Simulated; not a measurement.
# LaI2Ag2Br2, r2SCAN: a self-consistent calculation at fixed positions

Program: an electronic-structure code (development build), plane waves with its own PAW datasets. The cell is a stack of two films. It was generated, and needn't be a real material.

## Input

Lengths are in Å, energies in eV and positions fractional. Keys for the starting density, mixing and convergence are left out.

```yaml
crystal:
  lattice:
    - [6.615741, -0.036367, 0.081621]
    - [0.487995, 4.013304, -0.040039]
    - [0.098273, -0.094199, 8.062878]
  atoms:
    - { symbol: La, position: [0.696157, 0.172232, 0.262444] }
    - { symbol: I, position: [0.016696, 0.52127, 0.446688] }
    - { symbol: I, position: [0.353666, 0.825725, 0.058605] }
    - { symbol: Ag, position: [0.789648, 0.66217, 0.649672] }
    - { symbol: Ag, position: [0.274551, 0.199356, 0.876187] }
    - { symbol: Br, position: [0.290711, 0.681212, 0.646842] }
    - { symbol: Br, position: [0.787961, 0.152774, 0.865447] }
kpoints:
  mp_grid: { grid: [3, 5, 3], shift: [0.5, 0.5, 0.0] }
magnetization:
  spin_polarized: false
scf:
  occupations: { method: fermi_dirac }
  lower_state_search: "off"
hamiltonian:
  pseudopotentials: { kind: paw }
  xc: r2scan
basis:
  ecutwfc: 500
```

## Result

- Free energy: -42114.1677 eV per cell, -6016.3097 eV per atom (its zero depends on the PAW datasets)
- Energy extrapolated to zero smearing: -42114.1317 eV per cell
- Valence electrons: 97
- k-points at the start of the run: 23
- Spin: not polarised

Electrons near each atom are the smooth valence density's integral over a sphere (radii in Å: La 1.40, I 1.40, Ag 1.40, Br 1.40). The spheres may overlap, only waves up to 11 Å⁻¹ are summed, and the values aren't ionic charges.

| Atom | Electrons |
|---|---|
| La 1 | 8.13 |
| I 2 | 15.50 |
| I 3 | 15.52 |
| Ag 4 | 18.36 |
| Ag 5 | 18.42 |
| Br 6 | 6.24 |
| Br 7 | 6.15 |

Long-wave Fourier components of the smooth valence density, as its integral over the cell times exp(-iG·r), in electrons:

| h k l | d, Å | Re | Im |
|---|---|---|---|
| 0 0 1 | 8.059 | 1.70 | 16.5 |
| 1 0 0 | 6.570 | 4.53 | -5.85 |
| 1 0 1 | 5.161 | -22.3 | -21.8 |
| 1 0 -1 | 5.026 | -24.4 | -26.0 |
| 0 0 2 | 4.030 | 7.15 | 1.16 |
| 0 1 0 | 4.015 | -6.37 | 6.67 |
| 0 1 -1 | 3.627 | 26.7 | -9.41 |
| 1 1 0 | 3.617 | -23.0 | -8.77 |
| 0 1 1 | 3.561 | 24.6 | -15.2 |
| 1 0 2 | 3.477 | 17.9 | -8.09 |
| 1 0 -2 | 3.394 | -8.96 | -23.5 |
| 1 1 -1 | 3.307 | 8.41 | 5.30 |
| 1 1 1 | 3.293 | 16.2 | -26.3 |
| 2 0 0 | 3.285 | -26.3 | 19.2 |

This state isn't known to be the ground state.
